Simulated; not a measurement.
# ReO6YCa2, a composed functional +U: a self-consistent calculation at fixed positions

Program: an electronic-structure code (development build), plane waves with its own PAW datasets. The cell is a known structure type with other elements put in, at an estimated volume. It was generated, and needn't be a real material.

## Input

Lengths are in Å, energies in eV and positions fractional. Keys for the starting density, mixing and convergence are left out.

```yaml
crystal:
  lattice:
    - [0.0, 4.041347, 4.041347]
    - [4.041347, 0.0, 4.041347]
    - [4.041347, 4.041347, 0.0]
  atoms:
    - { symbol: Re, position: [0.0, 0.0, 0.0] }
    - { symbol: O, position: [0.75, 0.25, 0.25] }
    - { symbol: O, position: [0.25, 0.75, 0.25] }
    - { symbol: O, position: [0.25, 0.75, 0.75] }
    - { symbol: O, position: [0.75, 0.25, 0.75] }
    - { symbol: O, position: [0.25, 0.25, 0.75] }
    - { symbol: O, position: [0.75, 0.75, 0.25] }
    - { symbol: "Y", position: [0.5, 0.5, 0.5] }
    - { symbol: Ca, position: [0.25, 0.25, 0.25] }
    - { symbol: Ca, position: [0.75, 0.75, 0.75] }
kpoints:
  mp_grid: { grid: [4, 4, 4], shift: [0.0, 0.0, 0.0] }
magnetization:
  spin_polarized: false
scf:
  occupations: { method: fermi_dirac }
  lower_state_search: "off"
hamiltonian:
  pseudopotentials: { kind: paw }
  xc: { exchange: { b88: 0.49, slater: 0.51 }, correlation: pbe }
  hubbard:
    projectors: all-electron-ortho-atomic
    sites: [{ species: Re, l: d, u: 4.2, j: 0.77 }]
basis:
  ecutwfc: 420
```

## Result

- Free energy: -21412.3009 eV per cell, -2141.2301 eV per atom (its zero depends on the PAW datasets)
- Energy extrapolated to zero smearing: -21412.2249 eV per cell
- Valence electrons: 82
- k-points at the start of the run: 8
- Spin: not polarised

Electrons near each atom are the smooth valence density's integral over a sphere (radii in Å: Re 1.40, O 0.95, Y 1.40, Ca 1.40). The spheres may overlap, only waves up to 11 Å⁻¹ are summed, and the values aren't ionic charges.

| Atom | Electrons |
|---|---|
| Re 1 | 14.04 |
| O 2 | 5.69 |
| O 3 | 5.69 |
| O 4 | 5.69 |
| O 5 | 5.69 |
| O 6 | 5.69 |
| O 7 | 5.69 |
| Y 8 | 10.19 |
| Ca 9 | 8.27 |
| Ca 10 | 8.27 |

Eigenvalues of the Hubbard occupation matrices (for one spin):

- Re 1 5d: 0.40 0.40 0.57 0.57 0.57

Long-wave Fourier components of the smooth valence density, as its integral over the cell times exp(-iG·r), in electrons:

| h k l | d, Å | Re | Im |
|---|---|---|---|
| 0 0 1 | 4.667 | 3.37 | 0.00 |
| 0 1 0 | 4.667 | 3.37 | 0.00 |
| 1 0 0 | 4.667 | 3.37 | 0.00 |
| 1 1 1 | 4.667 | 3.37 | 0.00 |
| 0 1 1 | 4.041 | 14.1 | 0.00 |
| 1 0 1 | 4.041 | 14.1 | 0.00 |
| 1 1 0 | 4.041 | 14.1 | 0.00 |
| 0 1 -1 | 2.858 | 14.7 | 0.00 |
| 1 0 -1 | 2.858 | 14.7 | 0.00 |
| 1 1 2 | 2.858 | 14.7 | 0.00 |
| 1 2 1 | 2.858 | 14.7 | 0.00 |
| 1 -1 0 | 2.858 | 14.7 | 0.00 |
| 2 1 1 | 2.858 | 14.7 | 0.00 |
| 0 1 2 | 2.437 | 2.16 | 0.00 |

This state isn't known to be the ground state.
